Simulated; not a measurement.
# TePb2Br6, PBE: a self-consistent calculation at fixed positions

Program: an electronic-structure code (development build), plane waves with its own PAW datasets. The cell is a known structure type with other elements put in, at an estimated volume. It was generated, and needn't be a real material.

## Input

Lengths are in Å, energies in eV and positions fractional. Keys for the starting density, mixing and convergence are left out.

```yaml
crystal:
  lattice:
    - [0.0, 7.27296, 0.0]
    - [7.27296, 0.0, 0.0]
    - [3.63648, 3.63648, -5.142805]
  atoms:
    - { symbol: Te, position: [0.0, 0.0, 0.0] }
    - { symbol: Pb, position: [0.25, 0.75, 0.5] }
    - { symbol: Pb, position: [0.75, 0.25, 0.5] }
    - { symbol: Br, position: [0.25, 0.25, 0.5] }
    - { symbol: Br, position: [0.75, 0.75, 0.5] }
    - { symbol: Br, position: [0.251, 0.251, 0.0] }
    - { symbol: Br, position: [0.251, 0.749, 0.0] }
    - { symbol: Br, position: [0.749, 0.749, 0.0] }
    - { symbol: Br, position: [0.749, 0.251, 0.0] }
kpoints:
  mp_grid: { grid: [3, 3, 4], shift: [0.5, 0.5, 0.0] }
magnetization:
  spin_polarized: false
scf:
  occupations: { method: fermi_dirac, width: 0.0319 }
  lower_state_search: "off"
hamiltonian:
  pseudopotentials: { kind: paw }
  xc: pbe
basis:
  ecutwfc: 420
```

## Result

- Free energy: -47493.1570 eV per cell, -5277.0174 eV per atom (its zero depends on the PAW datasets)
- Energy extrapolated to zero smearing: -47493.1487 eV per cell
- Valence electrons: 86
- k-points at the start of the run: 14
- Spin: not polarised

Electrons near each atom are the smooth valence density's integral over a sphere (radii in Å: Te 1.40, Pb 1.40, Br 1.40). The spheres may overlap, only waves up to 11 Å⁻¹ are summed, and the values aren't ionic charges.

| Atom | Electrons |
|---|---|
| Te 1 | 14.10 |
| Pb 2 | 11.75 |
| Pb 3 | 11.75 |
| Br 4 | 6.08 |
| Br 5 | 6.08 |
| Br 6 | 6.08 |
| Br 7 | 6.08 |
| Br 8 | 6.08 |
| Br 9 | 6.08 |

Long-wave Fourier components of the smooth valence density, as its integral over the cell times exp(-iG·r), in electrons:

| h k l | d, Å | Re | Im |
|---|---|---|---|
| 0 1 0 | 5.938 | 13.3 | 0.00 |
| 0 1 1 | 5.938 | 13.3 | 0.00 |
| 1 0 0 | 5.938 | 13.3 | 0.00 |
| 1 0 1 | 5.938 | 13.3 | 0.00 |
| 0 0 1 | 5.143 | 1.41 | 0.00 |
| 1 1 1 | 5.143 | 1.41 | 0.00 |
| 1 -1 0 | 5.143 | 1.41 | 0.00 |
| 1 1 0 | 3.636 | 20.5 | 0.00 |
| 1 1 2 | 3.636 | 20.5 | 0.00 |
| 1 -1 1 | 3.636 | 20.5 | 0.00 |
| 1 -1 -1 | 3.636 | 20.5 | 0.00 |
| 0 2 1 | 3.636 | 20.5 | 0.00 |
| 2 0 1 | 3.636 | 20.5 | 0.00 |
| 0 1 2 | 3.101 | 9.43 | 0.00 |

This state isn't known to be the ground state.
